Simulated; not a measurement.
# Se8CuFeSb4, r2SCAN: a self-consistent calculation at fixed positions

Program: an electronic-structure code (development build), plane waves with its own PAW datasets. The cell is a known structure type with other elements put in, at an estimated volume. It was generated, and needn't be a real material.

## Input

Lengths are in Å, energies in eV and positions fractional. Keys for the starting density, mixing and convergence are left out.

```yaml
crystal:
  lattice:
    - [0.0, 5.626122, 5.626122]
    - [5.626122, 0.0, 5.626122]
    - [5.626122, 5.626122, 0.0]
  atoms:
    - { symbol: Se, position: [0.6148, 0.6148, 0.6148] }
    - { symbol: Se, position: [0.1556, 0.6148, 0.6148] }
    - { symbol: Se, position: [0.6148, 0.6148, 0.1556] }
    - { symbol: Se, position: [0.6148, 0.1556, 0.6148] }
    - { symbol: Se, position: [0.1317, 0.1317, 0.1317] }
    - { symbol: Se, position: [0.6049, 0.1317, 0.1317] }
    - { symbol: Se, position: [0.1317, 0.1317, 0.6049] }
    - { symbol: Se, position: [0.1317, 0.6049, 0.1317] }
    - { symbol: Cu, position: [0.75, 0.75, 0.75] }
    - { symbol: Fe, position: [0.0, 0.0, 0.0] }
    - { symbol: Sb, position: [0.3749, 0.3749, 0.3749] }
    - { symbol: Sb, position: [0.8753, 0.3749, 0.3749] }
    - { symbol: Sb, position: [0.3749, 0.3749, 0.8753] }
    - { symbol: Sb, position: [0.3749, 0.8753, 0.3749] }
kpoints:
  mp_grid: { grid: [3, 3, 3], shift: [0.0, 0.0, 0.0] }
magnetization:
  spin_polarized: false
scf:
  occupations: { method: fermi_dirac }
  lower_state_search: "off"
hamiltonian:
  pseudopotentials: { kind: paw }
  xc: r2scan
basis:
  ecutwfc: 500
```

## Result

- Free energy: -80937.2764 eV per cell, -5781.2340 eV per atom (its zero depends on the PAW datasets)
- Energy extrapolated to zero smearing: -80937.0876 eV per cell
- Valence electrons: 223
- k-points at the start of the run: 4
- Spin: not polarised

Electrons near each atom are the smooth valence density's integral over a sphere (radii in Å: Se 1.40, Cu 1.40, Fe 1.40, Sb 1.40). The spheres may overlap, only waves up to 11 Å⁻¹ are summed, and the values aren't ionic charges.

| Atom | Electrons |
|---|---|
| Se 1 | 15.11 |
| Se 2 | 15.11 |
| Se 3 | 15.11 |
| Se 4 | 15.11 |
| Se 5 | 15.09 |
| Se 6 | 15.09 |
| Se 7 | 15.09 |
| Se 8 | 15.09 |
| Cu 9 | 18.16 |
| Fe 10 | 15.21 |
| Sb 11 | 13.05 |
| Sb 12 | 13.05 |
| Sb 13 | 13.05 |
| Sb 14 | 13.05 |

Long-wave Fourier components of the smooth valence density, as its integral over the cell times exp(-iG·r), in electrons:

| h k l | d, Å | Re | Im |
|---|---|---|---|
| 0 0 1 | 6.497 | -10.2 | -7.02 |
| 0 1 0 | 6.497 | -10.2 | -7.02 |
| 1 0 0 | 6.497 | -10.2 | -7.02 |
| 1 1 1 | 6.497 | -10.2 | 7.02 |
| 0 1 1 | 5.626 | -0.70 | 0.00 |
| 1 0 1 | 5.626 | -0.70 | 0.00 |
| 1 1 0 | 5.626 | -0.70 | 0.00 |
| 1 2 1 | 3.978 | 30.2 | 0.00 |
| 2 1 1 | 3.978 | 30.2 | 0.00 |
| 0 1 -1 | 3.978 | 30.2 | 0.00 |
| 1 0 -1 | 3.978 | 30.2 | 0.00 |
| 1 1 2 | 3.978 | 30.2 | 0.00 |
| 1 -1 0 | 3.978 | 30.2 | 0.00 |
| 1 1 -1 | 3.393 | 23.6 | 27.6 |

This state isn't known to be the ground state.
